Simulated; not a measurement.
# Au4Y8, r2SCAN: a self-consistent calculation at fixed positions

Program: an electronic-structure code (development build), plane waves with its own PAW datasets. The cell is a slab in vacuum. It was generated, and needn't be a real material.

## Input

Lengths are in Å, energies in eV and positions fractional. Keys for the starting density, mixing and convergence are left out.

```yaml
crystal:
  lattice:
    - [8.893916, 0.0, 0.0]
    - [0.022335, 7.037742, 0.0]
    - [0.0, 0.0, 13.909482]
  atoms:
    - { symbol: Au, position: [0.404382, 0.219786, 0.082762] }
    - { symbol: Au, position: [0.893016, 0.247648, 0.256264] }
    - { symbol: Au, position: [0.106864, 0.740388, 0.089297] }
    - { symbol: Au, position: [0.603775, 0.736414, 0.253633] }
    - { symbol: "Y", position: [0.067356, 0.126704, 0.090245] }
    - { symbol: "Y", position: [0.570609, 0.339454, 0.258614] }
    - { symbol: "Y", position: [0.422017, 0.640817, 0.08579] }
    - { symbol: "Y", position: [0.900727, 0.846505, 0.256832] }
    - { symbol: "Y", position: [0.669344, 0.00977, 0.082124] }
    - { symbol: "Y", position: [0.172526, 0.485556, 0.248973] }
    - { symbol: "Y", position: [0.819718, 0.523118, 0.086841] }
    - { symbol: "Y", position: [0.319171, 0.962645, 0.255457] }
kpoints:
  mp_grid: { grid: [2, 3, 1], shift: [0.0, 0.0, 0.0] }
magnetization:
  spin_polarized: false
scf:
  occupations: { method: fermi_dirac }
  lower_state_search: "off"
hamiltonian:
  pseudopotentials: { kind: paw }
  xc: r2scan
basis:
  ecutwfc: 500
```

## Result

- Free energy: -83530.6588 eV per cell, -6960.8882 eV per atom (its zero depends on the PAW datasets)
- Energy extrapolated to zero smearing: -83530.4147 eV per cell
- Valence electrons: 164
- k-points at the start of the run: 4
- Spin: not polarised

Electrons near each atom are the smooth valence density's integral over a sphere (radii in Å: Au 1.40, Y 1.40). The spheres may overlap, only waves up to 11 Å⁻¹ are summed, and the values aren't ionic charges.

| Atom | Electrons |
|---|---|
| Au 1 | 17.91 |
| Au 2 | 17.92 |
| Au 3 | 17.97 |
| Au 4 | 17.97 |
| Y 5 | 8.86 |
| Y 6 | 8.83 |
| Y 7 | 8.85 |
| Y 8 | 8.88 |
| Y 9 | 8.81 |
| Y 10 | 8.79 |
| Y 11 | 8.76 |
| Y 12 | 8.77 |

Long-wave Fourier components of the smooth valence density, as its integral over the cell times exp(-iG·r), in electrons:

| h k l | d, Å | Re | Im |
|---|---|---|---|
| 0 0 1 | 13.909 | 65.4 | -120 |
| 1 0 0 | 8.894 | -1.72 | 1.94 |
| 1 0 1 | 7.493 | 6.36 | -11.1 |
| 1 0 -1 | 7.493 | -9.02 | -11.8 |
| 0 1 0 | 7.038 | 1.81 | 2.66 |
| 0 0 2 | 6.955 | -38.2 | -59.2 |
| 0 1 1 | 6.280 | 4.51 | 1.12 |
| 0 1 -1 | 6.280 | -0.02 | 1.60 |
| 1 1 0 | 5.527 | 2.50 | -0.41 |
| 1 -1 0 | 5.510 | -0.34 | -1.70 |
| 1 0 2 | 5.479 | -13.7 | -18.7 |
| 1 0 -2 | 5.479 | 10.9 | -18.6 |
| 1 1 1 | 5.137 | -8.46 | 10.4 |
| 1 1 -1 | 5.137 | 7.07 | 16.0 |

This state isn't known to be the ground state.
